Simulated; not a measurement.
# Pt2Ge, r2SCAN: a self-consistent calculation at fixed positions

Program: an electronic-structure code (development build), plane waves with its own PAW datasets. The cell is a known structure type with other elements put in, at an estimated volume. It was generated, and needn't be a real material.

## Input

Lengths are in Å, energies in eV and positions fractional. Keys for the starting density, mixing and convergence are left out.

```yaml
crystal:
  lattice:
    - [0.0, 4.039228, 0.0]
    - [4.039228, 0.0, 0.0]
    - [2.019614, 2.019614, -3.050394]
  atoms:
    - { symbol: Pt, position: [0.75, 0.25, 0.5] }
    - { symbol: Pt, position: [0.25, 0.75, 0.5] }
    - { symbol: Ge, position: [0.0, 0.0, 0.0] }
kpoints:
  mp_grid: { grid: [5, 5, 6], shift: [0.5, 0.5, 0.0] }
magnetization:
  spin_polarized: false
scf:
  occupations: { method: fermi_dirac }
  lower_state_search: "off"
hamiltonian:
  pseudopotentials: { kind: paw }
  xc: r2scan
basis:
  ecutwfc: 500
```

## Result

- Free energy: -29377.7395 eV per cell, -9792.5798 eV per atom (its zero depends on the PAW datasets)
- Energy extrapolated to zero smearing: -29377.7234 eV per cell
- Valence electrons: 50
- k-points at the start of the run: 48
- Spin: not polarised

Electrons near each atom are the smooth valence density's integral over a sphere (radii in Å: Pt 1.40, Ge 1.40). The spheres may overlap, only waves up to 11 Å⁻¹ are summed, and the values aren't ionic charges.

| Atom | Electrons |
|---|---|
| Pt 1 | 17.15 |
| Pt 2 | 17.15 |
| Ge 3 | 13.53 |

Long-wave Fourier components of the smooth valence density, as the integral over the cell of the density times exp(-iG·r), in electrons:

| h k l | d, Å | Re | Im |
|---|---|---|---|
| 0 1 0 | 3.368 | 10.2 | 0.00 |
| 0 1 1 | 3.368 | 10.2 | 0.00 |
| 1 0 0 | 3.368 | 10.2 | 0.00 |
| 1 0 1 | 3.368 | 10.2 | 0.00 |
| 0 0 1 | 3.050 | -12.3 | 0.00 |
| 1 1 1 | 2.856 | -11.3 | 0.00 |
| 1 -1 0 | 2.856 | -11.3 | 0.00 |
| 1 1 0 | 2.085 | 21.2 | 0.00 |
| 1 1 2 | 2.085 | 21.2 | 0.00 |
| 1 -1 1 | 2.085 | 21.2 | 0.00 |
| 1 -1 -1 | 2.085 | 21.2 | 0.00 |
| 0 2 1 | 2.020 | 20.4 | 0.00 |
| 2 0 1 | 2.020 | 20.4 | 0.00 |
| 0 1 2 | 1.816 | 6.63 | 0.00 |

This state isn't known to be the ground state.
